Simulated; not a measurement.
# Br4Cd2, Hartree-Fock: a self-consistent calculation at fixed positions

Program: an electronic-structure code (development build), plane waves with its own PAW datasets. The cell matches entry 8104257 of the Crystallography Open Database, at 0.979 times its volume per atom.

## Input

Lengths are in Å, energies in eV and positions fractional. Keys for the starting density, mixing and convergence are left out.

```yaml
crystal:
  lattice:
    - [1.978724, 3.427249, 0.0]
    - [-1.978724, 3.427249, 0.0]
    - [0.0, 0.0, 12.474154]
  atoms:
    - { symbol: Br, position: [0.3333, 0.3334, 0.0] }
    - { symbol: Br, position: [0.6666, 0.6667, 0.5] }
    - { symbol: Cd, position: [0.3333, 0.3334, 0.375] }
    - { symbol: Cd, position: [0.6666, 0.6667, 0.875] }
    - { symbol: Br, position: [0.0, 0.0, 0.25] }
    - { symbol: Br, position: [0.0, 0.0, 0.75] }
kpoints:
  mp_grid: { grid: [3, 3, 1], shift: [0, 0, 0] }
magnetization:
  spin_polarized: false
scf:
  occupations: { method: methfessel_paxton, width: 0.0253 }
hamiltonian:
  pseudopotentials: { kind: paw }
  xc: hf
basis:
  ecutwfc: 420
```

## Result

The hybrid ran on the mesh above. Its free energy and density were then corrected to a 5×5×2 mesh, by adding the change that a PBE run showed between the two meshes.

- Free energy: -27376.6249 eV per cell, -4562.7708 eV per atom (its zero depends on the PAW datasets)
- Valence electrons: 68
- k-points at the start of the run: 4
- Spin: not polarised

Electrons near each atom are the smooth valence density's integral over a sphere (radii in Å: Br 1.40, Cd 1.40). The spheres may overlap, only waves up to 11 Å⁻¹ are summed, and the values aren't ionic charges.

| Atom | Electrons |
|---|---|
| Br 1 | 6.19 |
| Br 2 | 6.19 |
| Cd 3 | 18.49 |
| Cd 4 | 18.49 |
| Br 5 | 6.19 |
| Br 6 | 6.19 |

Long-wave Fourier components of the smooth valence density, as its integral over the cell times exp(-iG·r), in electrons:

| h k l | d, Å | Re | Im |
|---|---|---|---|
| 0 0 2 | 6.237 | 0.00 | 35.5 |
| 0 1 0 | 3.427 | -10.9 | 0.01 |
| 1 0 0 | 3.427 | -10.9 | -0.01 |
| 1 1 0 | 3.427 | -10.9 | 0.00 |
| 0 1 1 | 3.305 | -17.4 | 11.5 |
| 0 1 -1 | 3.305 | 17.4 | 11.5 |
| 1 0 1 | 3.305 | -17.4 | 11.5 |
| 1 0 -1 | 3.305 | 17.4 | 11.5 |
| 1 1 1 | 3.305 | 17.4 | -11.5 |
| 1 1 -1 | 3.305 | -17.4 | -11.5 |
| 0 0 4 | 3.119 | -15.3 | 0.00 |
| 0 1 2 | 3.004 | -8.69 | -13.4 |
| 0 1 -2 | 3.004 | -8.68 | 13.4 |
| 1 0 2 | 3.004 | -8.68 | -13.4 |

This state isn't known to be the ground state.
